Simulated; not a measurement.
# Cr2AlB2, a composed functional: a self-consistent calculation at fixed positions

Program: an electronic-structure code (development build), plane waves with its own PAW datasets. The cell is strained, with displaced atoms. It was generated, and needn't be a real material.

## Input

Lengths are in Å, energies in eV and positions fractional. Keys for the starting density, mixing and convergence are left out.

```yaml
crystal:
  lattice:
    - [2.802485, -0.005922, 0.064162]
    - [1.412383, -5.632409, -0.106562]
    - [-0.064821, -0.074457, -2.956808]
  atoms:
    - { symbol: Cr, position: [0.114878, 0.728641, 0.979375] }
    - { symbol: Cr, position: [0.899672, 0.279439, 0.034671] }
    - { symbol: Al, position: [0.464361, 0.995963, 0.516283] }
    - { symbol: B, position: [0.297665, 0.407403, 0.559935] }
    - { symbol: B, position: [0.796173, 0.568744, 0.451378] }
kpoints:
  mp_grid: { grid: [7, 3, 6], shift: [0.0, 0.5, 0.0] }
magnetization:
  spin_polarized: false
scf:
  occupations: { method: fermi_dirac }
  lower_state_search: "off"
hamiltonian:
  pseudopotentials: { kind: paw }
  xc: { exchange: rpbe, correlation: lda }
basis:
  ecutwfc: 420
```

## Result

- Free energy: -7689.8825 eV per cell, -1537.9765 eV per atom (its zero depends on the PAW datasets)
- Energy extrapolated to zero smearing: -7689.8208 eV per cell
- Valence electrons: 37
- k-points at the start of the run: 64
- Spin: not polarised

Electrons near each atom are the smooth valence density's integral over a sphere (radii in Å: Cr 1.40, Al 1.40, B 1.15). The spheres may overlap, only waves up to 11 Å⁻¹ are summed, and the values aren't ionic charges.

| Atom | Electrons |
|---|---|
| Cr 1 | 14.12 |
| Cr 2 | 14.25 |
| Al 3 | 2.79 |
| B 4 | 3.66 |
| B 5 | 3.66 |

Long-wave Fourier components of the smooth valence density, as its integral over the cell times exp(-iG·r), in electrons:

| h k l | d, Å | Re | Im |
|---|---|---|---|
| 0 1 0 | 5.624 | -6.20 | -0.17 |
| 0 0 1 | 2.952 | 15.3 | -0.66 |
| 0 2 0 | 2.812 | -15.4 | 1.14 |
| 1 1 0 | 2.721 | 7.08 | -0.45 |
| 1 0 0 | 2.714 | 13.5 | -0.73 |
| 0 1 1 | 2.669 | -3.60 | 0.53 |
| 0 1 -1 | 2.562 | 1.51 | 0.13 |
| 1 2 0 | 2.250 | -12.5 | 1.11 |
| 1 -1 0 | 2.237 | -10.3 | -0.10 |
| 0 2 1 | 2.089 | -13.2 | 1.02 |
| 1 0 -1 | 2.056 | 8.36 | 0.11 |
| 1 1 -1 | 2.033 | 9.41 | -0.48 |
| 0 2 -1 | 1.987 | -13.0 | 0.06 |
| 1 1 1 | 1.970 | 4.36 | -0.58 |

This state isn't known to be the ground state.
